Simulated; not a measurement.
# Si4Ta4Ir4, r2SCAN: a self-consistent calculation at fixed positions

Program: an electronic-structure code (development build), plane waves with its own PAW datasets. The cell matches entry 7222613 of the Crystallography Open Database, at 0.977 times its volume per atom.

## Input

Lengths are in Å, energies in eV and positions fractional. Keys for the starting density, mixing and convergence are left out.

```yaml
crystal:
  lattice:
    - [6.33155599, 0.0, 0.0]
    - [0.0, 3.75749783, 0.0]
    - [0.0, 0.0, 7.21137149]
  atoms:
    - { symbol: Si, position: [0.7327, 0.25, 0.3772] }
    - { symbol: Si, position: [0.7673, 0.75, 0.8772] }
    - { symbol: Si, position: [0.2327, 0.25, 0.1228] }
    - { symbol: Si, position: [0.2673, 0.75, 0.6228] }
    - { symbol: Ta, position: [0.97618, 0.25, 0.6721] }
    - { symbol: Ta, position: [0.52382, 0.75, 0.1721] }
    - { symbol: Ta, position: [0.47618, 0.25, 0.8279] }
    - { symbol: Ta, position: [0.02382, 0.75, 0.3279] }
    - { symbol: Ir, position: [0.35459, 0.25, 0.43558] }
    - { symbol: Ir, position: [0.14541, 0.75, 0.93558] }
    - { symbol: Ir, position: [0.85459, 0.25, 0.06442] }
    - { symbol: Ir, position: [0.64541, 0.75, 0.56442] }
kpoints:
  mp_grid: { grid: [3, 5, 3], shift: [0.0, 0.5, 0.0] }
magnetization:
  spin_polarized: false
scf:
  occupations: { method: cold, width: 0.071 }
  lower_state_search: "off"
hamiltonian:
  pseudopotentials: { kind: paw }
  xc: r2scan
basis:
  ecutwfc: 500
```

## Result

- Free energy: -90138.8318 eV per cell, -7511.5693 eV per atom (its zero depends on the PAW datasets)
- Energy extrapolated to zero smearing: -90138.8322 eV per cell
- Valence electrons: 136
- k-points at the start of the run: 12
- Spin: not polarised

Electrons near each atom are the smooth valence density's integral over a sphere (radii in Å: Si 1.40, Ta 1.40, Ir 1.40). The spheres may overlap, only waves up to 11 Å⁻¹ are summed, and the values aren't ionic charges.

| Atom | Electrons |
|---|---|
| Si 1 | 4.41 |
| Si 2 | 4.41 |
| Si 3 | 4.41 |
| Si 4 | 4.41 |
| Ta 5 | 11.25 |
| Ta 6 | 11.25 |
| Ta 7 | 11.25 |
| Ta 8 | 11.25 |
| Ir 9 | 16.52 |
| Ir 10 | 16.52 |
| Ir 11 | 16.52 |
| Ir 12 | 16.52 |

Long-wave Fourier components of the smooth valence density, as its integral over the cell times exp(-iG·r), in electrons:

| h k l | d, Å | Re | Im |
|---|---|---|---|
| 1 0 1 | 4.758 | 13.2 | 0.00 |
| 1 0 -1 | 4.758 | 13.2 | 0.00 |
| 0 0 2 | 3.606 | 14.8 | 0.00 |
| 0 1 1 | 3.332 | 4.61 | 0.00 |
| 0 1 -1 | 3.332 | -4.61 | 0.00 |
| 2 0 0 | 3.166 | 10.9 | 0.00 |
| 1 0 2 | 3.133 | 22.4 | 0.00 |
| 1 0 -2 | 3.133 | -22.4 | 0.00 |
| 1 1 1 | 2.949 | 23.8 | 0.00 |
| 1 1 -1 | 2.949 | 23.8 | 0.00 |
| 1 -1 1 | 2.949 | -23.8 | 0.00 |
| 1 -1 -1 | 2.949 | -23.8 | 0.00 |
| 2 0 1 | 2.899 | 7.62 | 0.00 |
| 2 0 -1 | 2.899 | -7.62 | 0.00 |

This state isn't known to be the ground state.
